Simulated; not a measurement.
# Ti, PBE: a self-consistent calculation at fixed positions

Program: an electronic-structure code (development build), plane waves with its own PAW datasets. The system is an isolated atom, molecule or cluster in a periodic box.

## Input

Lengths are in Å, energies in eV and positions fractional. Keys for the starting density, mixing and convergence are left out.

```yaml
crystal:
  lattice:
    - [10.27455, 0.0, 0.0]
    - [0.0, 9.974044, 0.0]
    - [0.0, 0.0, 10.434136]
  atoms:
    - { symbol: Ti, position: [0.5, 0.5, 0.5], spin: 2.0 }
kpoints:
  mp_grid: { grid: [1, 1, 1], shift: [0.0, 0.0, 0.0] }
magnetization:
  spin_polarized: true
scf:
  occupations: { method: fermi_dirac }
hamiltonian:
  pseudopotentials: { kind: paw }
  xc: pbe
basis:
  ecutwfc: 420
```

## Result

- Free energy: -2494.4808 eV per cell, -2494.4808 eV per atom (its zero depends on the PAW datasets)
- Energy extrapolated to zero smearing: -2494.3912 eV per cell
- Valence electrons: 12
- k-points at the start of the run: 1 (the crystal's symmetry wasn't imposed)
- Spin: collinear
- Total spin moment of the cell: about 3.3 μB

Electrons near each atom are the smooth valence density's integral over a sphere (radii in Å: Ti 1.40). The spheres may overlap, only waves up to 11 Å⁻¹ are summed, and the values aren't ionic charges. The spin moments are the program's own, from other spheres that don't overlap.

| Atom | Electrons | Spin moment, μB |
|---|---|---|
| Ti 1 | 10.50 | 3.29 |

Long-wave Fourier components of the smooth valence density, as its integral over the cell times exp(-iG·r), in electrons:

| h k l | d, Å | Re | Im |
|---|---|---|---|
| 0 0 1 | 10.434 | -11.3 | 0.00 |
| 1 0 0 | 10.275 | -11.3 | 0.00 |
| 0 1 0 | 9.974 | -11.3 | 0.00 |
| 1 0 1 | 7.321 | 10.7 | 0.00 |
| 1 0 -1 | 7.321 | 10.7 | 0.00 |
| 0 1 1 | 7.210 | 10.7 | 0.00 |
| 0 1 -1 | 7.210 | 10.7 | 0.00 |
| 1 1 0 | 7.157 | 10.7 | 0.00 |
| 1 -1 0 | 7.157 | 10.7 | 0.00 |
| 1 1 1 | 5.902 | -10.2 | 0.00 |
| 1 1 -1 | 5.902 | -10.2 | 0.00 |
| 1 -1 1 | 5.902 | -10.2 | 0.00 |
| 1 -1 -1 | 5.902 | -10.2 | 0.00 |
| 0 0 2 | 5.217 | 9.80 | 0.00 |

This state isn't known to be the ground state.
